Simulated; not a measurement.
# N8Ag6As2, a composed functional: a self-consistent calculation at fixed positions

Program: an electronic-structure code (development build), plane waves with its own PAW datasets. The cell is a known structure type with other elements put in, at an estimated volume. It was generated, and needn't be a real material.

## Input

Lengths are in Å, energies in eV and positions fractional. Keys for the starting density, mixing and convergence are left out.

```yaml
crystal:
  lattice:
    - [6.221191, 0.0, 0.0]
    - [0.0, 6.221191, 0.0]
    - [0.0, 0.0, 6.221191]
  atoms:
    - { symbol: "N", position: [0.35, 0.35, 0.35] }
    - { symbol: "N", position: [0.85, 0.15, 0.15] }
    - { symbol: "N", position: [0.65, 0.65, 0.35] }
    - { symbol: "N", position: [0.15, 0.85, 0.15] }
    - { symbol: "N", position: [0.35, 0.65, 0.65] }
    - { symbol: "N", position: [0.85, 0.85, 0.85] }
    - { symbol: "N", position: [0.65, 0.35, 0.65] }
    - { symbol: "N", position: [0.15, 0.15, 0.85] }
    - { symbol: Ag, position: [0.5, 0.25, 0.0] }
    - { symbol: Ag, position: [0.75, 0.0, 0.5] }
    - { symbol: Ag, position: [0.5, 0.75, 0.0] }
    - { symbol: Ag, position: [0.25, 0.0, 0.5] }
    - { symbol: Ag, position: [0.0, 0.5, 0.25] }
    - { symbol: Ag, position: [0.0, 0.5, 0.75] }
    - { symbol: As, position: [0.0, 0.0, 0.0] }
    - { symbol: As, position: [0.5, 0.5, 0.5] }
kpoints:
  mp_grid: { grid: [3, 3, 3], shift: [0.0, 0.0, 0.0] }
magnetization:
  spin_polarized: false
scf:
  occupations: { method: methfessel_paxton, width: 0.0109 }
  lower_state_search: "off"
hamiltonian:
  pseudopotentials: { kind: paw }
  xc: { exchange: pbe, correlation: lda }
basis:
  ecutwfc: 420
```

## Result

- Free energy: -58749.2934 eV per cell, -3671.8308 eV per atom (its zero depends on the PAW datasets)
- Energy extrapolated to zero smearing: -58749.2931 eV per cell
- Valence electrons: 184
- k-points at the start of the run: 4
- Spin: not polarised

Electrons near each atom are the smooth valence density's integral over a sphere (radii in Å: N 1.02, Ag 1.40, As 1.40). The spheres may overlap, only waves up to 11 Å⁻¹ are summed, and the values aren't ionic charges.

| Atom | Electrons |
|---|---|
| N 1 | 4.99 |
| N 2 | 4.99 |
| N 3 | 4.99 |
| N 4 | 4.99 |
| N 5 | 4.99 |
| N 6 | 4.99 |
| N 7 | 4.99 |
| N 8 | 4.99 |
| Ag 9 | 17.83 |
| Ag 10 | 17.83 |
| Ag 11 | 17.83 |
| Ag 12 | 17.83 |
| Ag 13 | 17.83 |
| Ag 14 | 17.83 |
| As 15 | 17.74 |
| As 16 | 17.74 |

Long-wave Fourier components of the smooth valence density, as the integral over the cell of the density times exp(-iG·r), in electrons:

| h k l | d, Å | Re | Im |
|---|---|---|---|
| 0 1 1 | 4.399 | 4.73 | 0.00 |
| 0 1 -1 | 4.399 | 4.73 | 0.00 |
| 1 0 1 | 4.399 | 4.73 | 0.00 |
| 1 0 -1 | 4.399 | 4.73 | 0.00 |
| 1 1 0 | 4.399 | 4.73 | 0.00 |
| 1 -1 0 | 4.399 | 4.73 | 0.00 |
| 0 0 2 | 3.111 | 37.3 | 0.00 |
| 0 2 0 | 3.111 | 37.3 | 0.00 |
| 2 0 0 | 3.111 | 37.3 | 0.00 |
| 0 1 2 | 2.782 | 47.7 | 0.00 |
| 0 1 -2 | 2.782 | 47.7 | 0.00 |
| 0 2 1 | 2.782 | -47.7 | 0.00 |
| 0 2 -1 | 2.782 | -47.7 | 0.00 |
| 1 0 2 | 2.782 | -47.7 | 0.00 |

This state isn't known to be the ground state.
